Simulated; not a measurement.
# P2Mg2Sr, Hartree-Fock: a self-consistent calculation at fixed positions

Program: an electronic-structure code (development build), plane waves with its own PAW datasets. The cell is a known structure type with other elements put in, at an estimated volume. It was generated, and needn't be a real material.

## Input

Lengths are in Å, energies in eV and positions fractional. Keys for the starting density, mixing and convergence are left out.

```yaml
crystal:
  lattice:
    - [0.0, 4.278444, 0.0]
    - [4.278444, 0.0, 0.0]
    - [2.139222, 2.139222, -4.902405]
  atoms:
    - { symbol: P, position: [0.386, 0.386, 0.228] }
    - { symbol: P, position: [0.614, 0.614, 0.772] }
    - { symbol: Mg, position: [0.75, 0.25, 0.5] }
    - { symbol: Mg, position: [0.25, 0.75, 0.5] }
    - { symbol: Sr, position: [0.0, 0.0, 0.0] }
kpoints:
  mp_grid: { grid: [3, 3, 2], shift: [0, 0, 0] }
magnetization:
  spin_polarized: false
scf:
  occupations: { method: fermi_dirac }
hamiltonian:
  pseudopotentials: { kind: paw }
  xc: hf
basis:
  ecutwfc: 420
```

## Result

The hybrid ran on the mesh above. Its free energy and density were then corrected to a 5×5×4 mesh, by adding the change that a PBE run showed between the two meshes.

- Free energy: -8815.4964 eV per cell, -1763.0993 eV per atom (its zero depends on the PAW datasets)
- Valence electrons: 40
- k-points at the start of the run: 8
- Spin: not polarised

Electrons near each atom are the smooth valence density's integral over a sphere (radii in Å: P 1.39, Mg 1.40, Sr 1.40). The spheres may overlap, only waves up to 11 Å⁻¹ are summed, and the values aren't ionic charges.

| Atom | Electrons |
|---|---|
| P 1 | 4.92 |
| P 2 | 4.92 |
| Mg 3 | 9.28 |
| Mg 4 | 9.28 |
| Sr 5 | 8.10 |

Long-wave Fourier components of the smooth valence density, as the integral over the cell of the density times exp(-iG·r), in electrons:

| h k l | d, Å | Re | Im |
|---|---|---|---|
| 0 0 1 | 4.902 | -9.14 | 0.00 |
| 0 1 0 | 3.921 | 1.71 | 0.00 |
| 0 1 1 | 3.921 | 1.73 | 0.00 |
| 1 0 0 | 3.921 | 1.71 | 0.00 |
| 1 0 1 | 3.921 | 1.73 | 0.00 |
| 1 1 1 | 3.025 | -5.77 | 0.00 |
| 1 -1 0 | 3.025 | -5.77 | 0.00 |
| 0 1 2 | 2.597 | 5.25 | 0.00 |
| 0 1 -1 | 2.597 | 5.26 | 0.00 |
| 1 0 2 | 2.597 | 5.25 | 0.00 |
| 1 0 -1 | 2.597 | 5.26 | 0.00 |
| 1 1 0 | 2.575 | 17.1 | 0.00 |
| 1 1 2 | 2.575 | 17.2 | 0.00 |
| 1 -1 1 | 2.575 | 17.1 | 0.00 |

This state isn't known to be the ground state.
